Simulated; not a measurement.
# Lu2Ru2B2O2, LDA: a self-consistent calculation at fixed positions

Program: an electronic-structure code (development build), plane waves with its own PAW datasets. The cell is a known structure type with other elements put in, then strained and with its atoms displaced. It was generated, and needn't be a real material.

## Input

Lengths are in Å, energies in eV and positions fractional. Keys for the starting density, mixing and convergence are left out.

```yaml
crystal:
  lattice:
    - [3.549422, 0.023731, 0.03247]
    - [0.023657, 3.637031, 0.04633]
    - [0.06465, 0.092533, 7.386746]
  atoms:
    - { symbol: Lu, position: [0.254904, 0.258097, 0.152125] }
    - { symbol: Lu, position: [0.738934, 0.765122, 0.868913] }
    - { symbol: Ru, position: [0.734994, 0.235559, 0.508184], spin: 2, spin_axis: [0.44522, 0.55546, -0.70231] }
    - { symbol: Ru, position: [0.200564, 0.826704, 0.508924], spin: 2, spin_axis: [0.76711, 0.58639, 0.26019] }
    - { symbol: B, position: [0.141046, 0.308406, 0.659777] }
    - { symbol: B, position: [0.846943, 0.711873, 0.33192] }
    - { symbol: O, position: [0.723247, 0.247765, 0.991216] }
    - { symbol: O, position: [0.263161, 0.710177, 0.011996] }
kpoints:
  mp_grid: { grid: [5, 5, 3], shift: [0.0, 0.0, 0.5] }
magnetization:
  noncollinear: true
  spin_orbit: false
scf:
  occupations: { method: fermi_dirac }
hamiltonian:
  pseudopotentials: { kind: paw }
  xc: lda
basis:
  ecutwfc: 420
```

## Result

- Free energy: -41916.4195 eV per cell, -5239.5524 eV per atom (its zero depends on the PAW datasets)
- Energy extrapolated to zero smearing: -41916.3598 eV per cell
- Valence electrons: 100
- k-points at the start of the run: 38
- Spin: spinor wavefunctions, with every site's spin moment under 0.01 μB

Electrons near each atom are the smooth valence density's integral over a sphere (radii in Å: Lu 1.40, Ru 1.40, B 1.15, O 0.95). The spheres may overlap, only waves up to 11 Å⁻¹ are summed, and the values aren't ionic charges.

| Atom | Electrons |
|---|---|
| Lu 1 | 23.61 |
| Lu 2 | 23.68 |
| Ru 3 | 16.03 |
| Ru 4 | 16.08 |
| B 5 | 3.25 |
| B 6 | 3.07 |
| O 7 | 5.89 |
| O 8 | 5.91 |

Long-wave Fourier components of the smooth valence density, as its integral over the cell times exp(-iG·r), in electrons:

| h k l | d, Å | Re | Im |
|---|---|---|---|
| 0 0 1 | 7.384 | 8.67 | -0.55 |
| 0 0 2 | 3.692 | 22.8 | -1.67 |
| 0 1 0 | 3.636 | 4.83 | -1.36 |
| 1 0 0 | 3.549 | 1.38 | 0.50 |
| 0 1 1 | 3.295 | -30.7 | 5.13 |
| 0 1 -1 | 3.230 | 19.0 | 0.57 |
| 1 0 1 | 3.221 | -31.9 | 1.05 |
| 1 0 -1 | 3.177 | 20.7 | 1.65 |
| 0 1 2 | 2.624 | -27.3 | 4.92 |
| 1 0 2 | 2.581 | -32.5 | 3.32 |
| 0 1 -2 | 2.559 | 34.9 | 0.85 |
| 1 1 0 | 2.556 | -8.84 | 3.22 |
| 1 0 -2 | 2.536 | 32.9 | 5.17 |
| 1 -1 0 | 2.523 | 10.3 | -2.19 |

This state isn't known to be the ground state.
